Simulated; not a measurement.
# Ba2Zn2P2F2, a composed functional: a self-consistent calculation at fixed positions

Program: an electronic-structure code (development build), plane waves with its own PAW datasets. The cell is strained, with displaced atoms. It was generated, and needn't be a real material.

## Input

Lengths are in Å, energies in eV and positions fractional. Keys for the starting density, mixing and convergence are left out.

```yaml
crystal:
  lattice:
    - [4.13789, -0.028869, 0.094006]
    - [-0.028869, 4.015986, -0.002485]
    - [0.213904, -0.005655, 9.205239]
  atoms:
    - { symbol: Ba, position: [0.283364, 0.210361, 0.324056] }
    - { symbol: Ba, position: [0.786395, 0.691385, 0.645193] }
    - { symbol: Zn, position: [0.262527, 0.7914, 0.007017] }
    - { symbol: Zn, position: [0.745066, 0.247445, 0.01743] }
    - { symbol: P, position: [0.757389, 0.779069, 0.182863] }
    - { symbol: P, position: [0.245584, 0.277563, 0.864475] }
    - { symbol: F, position: [0.287289, 0.686363, 0.498461] }
    - { symbol: F, position: [0.699013, 0.241968, 0.473624] }
kpoints:
  mp_grid: { grid: [4, 5, 2], shift: [0.5, 0.5, 0.0] }
magnetization:
  spin_polarized: false
scf:
  occupations: { method: gaussian, width: 0.0123 }
  lower_state_search: "off"
hamiltonian:
  pseudopotentials: { kind: paw }
  xc: { exchange: { pbe: 0.57, b88: 0.43 }, correlation: pbe }
basis:
  ecutwfc: 420
```

## Result

- Free energy: -21705.7575 eV per cell, -2713.2197 eV per atom (its zero depends on the PAW datasets)
- Energy extrapolated to zero smearing: -21705.7575 eV per cell
- Valence electrons: 68
- k-points at the start of the run: 20
- Spin: not polarised

Electrons near each atom are the smooth valence density's integral over a sphere (radii in Å: Ba 1.40, Zn 1.40, P 1.39, F 0.96). The spheres may overlap, only waves up to 11 Å⁻¹ are summed, and the values aren't ionic charges.

| Atom | Electrons |
|---|---|
| Ba 1 | 7.55 |
| Ba 2 | 7.43 |
| Zn 3 | 11.39 |
| Zn 4 | 11.37 |
| P 5 | 4.61 |
| P 6 | 4.60 |
| F 7 | 6.75 |
| F 8 | 6.77 |

Long-wave Fourier components of the smooth valence density, as its integral over the cell times exp(-iG·r), in electrons:

| h k l | d, Å | Re | Im |
|---|---|---|---|
| 0 0 1 | 9.198 | 4.84 | -4.65 |
| 0 0 2 | 4.599 | 24.4 | -0.99 |
| 1 0 0 | 4.134 | -4.20 | -0.20 |
| 0 1 0 | 4.016 | -0.03 | -1.02 |
| 1 0 1 | 3.837 | 0.17 | 0.90 |
| 1 0 -1 | 3.708 | 4.07 | -3.27 |
| 0 1 -1 | 3.681 | 9.85 | 2.20 |
| 0 1 1 | 3.679 | 0.18 | -4.54 |
| 1 0 2 | 3.147 | 5.74 | -2.27 |
| 0 0 3 | 3.066 | 9.40 | -3.03 |
| 0 1 -2 | 3.026 | -9.69 | -1.15 |
| 0 1 2 | 3.024 | 9.69 | 1.20 |
| 1 0 -2 | 3.007 | -12.3 | 1.47 |
| 1 -1 0 | 2.901 | -17.1 | -2.49 |

This state isn't known to be the ground state.
